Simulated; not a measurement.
# S3TeIn, PBE: a self-consistent calculation at fixed positions

Program: an electronic-structure code (development build), plane waves with its own PAW datasets. The cell is a crystal's, with a point defect. It was generated, and needn't be a real material.

## Input

Lengths are in Å, energies in eV and positions fractional. Keys for the starting density, mixing and convergence are left out.

```yaml
crystal:
  lattice:
    - [1.955079, 3.471892, 0.025971]
    - [-2.03925, 3.520488, -0.013672]
    - [-1.915234, 1.20688, 9.984969]
  atoms:
    - { symbol: S, position: [0.414199, 0.223853, 0.17834] }
    - { symbol: S, position: [0.654917, 0.782118, 0.787973] }
    - { symbol: Te, position: [0.238573, 0.512333, 0.67291] }
    - { symbol: In, position: [0.783316, 0.45881, 0.335107] }
    - { symbol: S, position: [0.035548, 0.967301, 0.009852] }
kpoints:
  mp_grid: { grid: [5, 5, 2], shift: [0.0, 0.0, 0.0] }
magnetization:
  spin_polarized: false
scf:
  occupations: { method: fermi_dirac }
  lower_state_search: "off"
hamiltonian:
  pseudopotentials: { kind: paw }
  xc: pbe
basis:
  ecutwfc: 420
```

## Result

- Free energy: -15281.2723 eV per cell, -3056.2545 eV per atom (its zero depends on the PAW datasets)
- Energy extrapolated to zero smearing: -15281.1899 eV per cell
- Valence electrons: 47
- k-points at the start of the run: 26
- Spin: not polarised

Electrons near each atom are the smooth valence density's integral over a sphere (radii in Å: S 1.32, Te 1.40, In 1.40). The spheres may overlap, only waves up to 11 Å⁻¹ are summed, and the values aren't ionic charges.

| Atom | Electrons |
|---|---|
| S 1 | 5.03 |
| S 2 | 5.18 |
| Te 3 | 14.02 |
| In 4 | 11.26 |
| S 5 | 4.86 |

Long-wave Fourier components of the smooth valence density, as its integral over the cell times exp(-iG·r), in electrons:

| h k l | d, Å | Re | Im |
|---|---|---|---|
| 0 0 1 | 10.001 | -3.87 | 2.83 |
| 0 0 2 | 5.001 | -14.3 | -3.45 |
| 0 1 1 | 3.474 | 4.09 | -1.54 |
| 1 1 0 | 3.470 | -1.38 | 3.16 |
| 0 1 0 | 3.424 | -14.2 | -0.75 |
| 1 0 0 | 3.417 | 1.08 | -1.89 |
| 1 1 1 | 3.407 | -11.6 | -1.28 |
| 0 0 3 | 3.334 | 16.3 | -3.46 |
| 1 0 -1 | 3.332 | -11.8 | 0.20 |
| 1 1 -1 | 3.164 | 13.6 | 1.38 |
| 0 1 2 | 3.156 | 10.1 | 1.35 |
| 1 0 1 | 3.143 | 11.7 | -0.33 |
| 0 1 -1 | 3.046 | 18.2 | 2.73 |
| 1 1 2 | 3.025 | 21.8 | -1.91 |

This state isn't known to be the ground state.
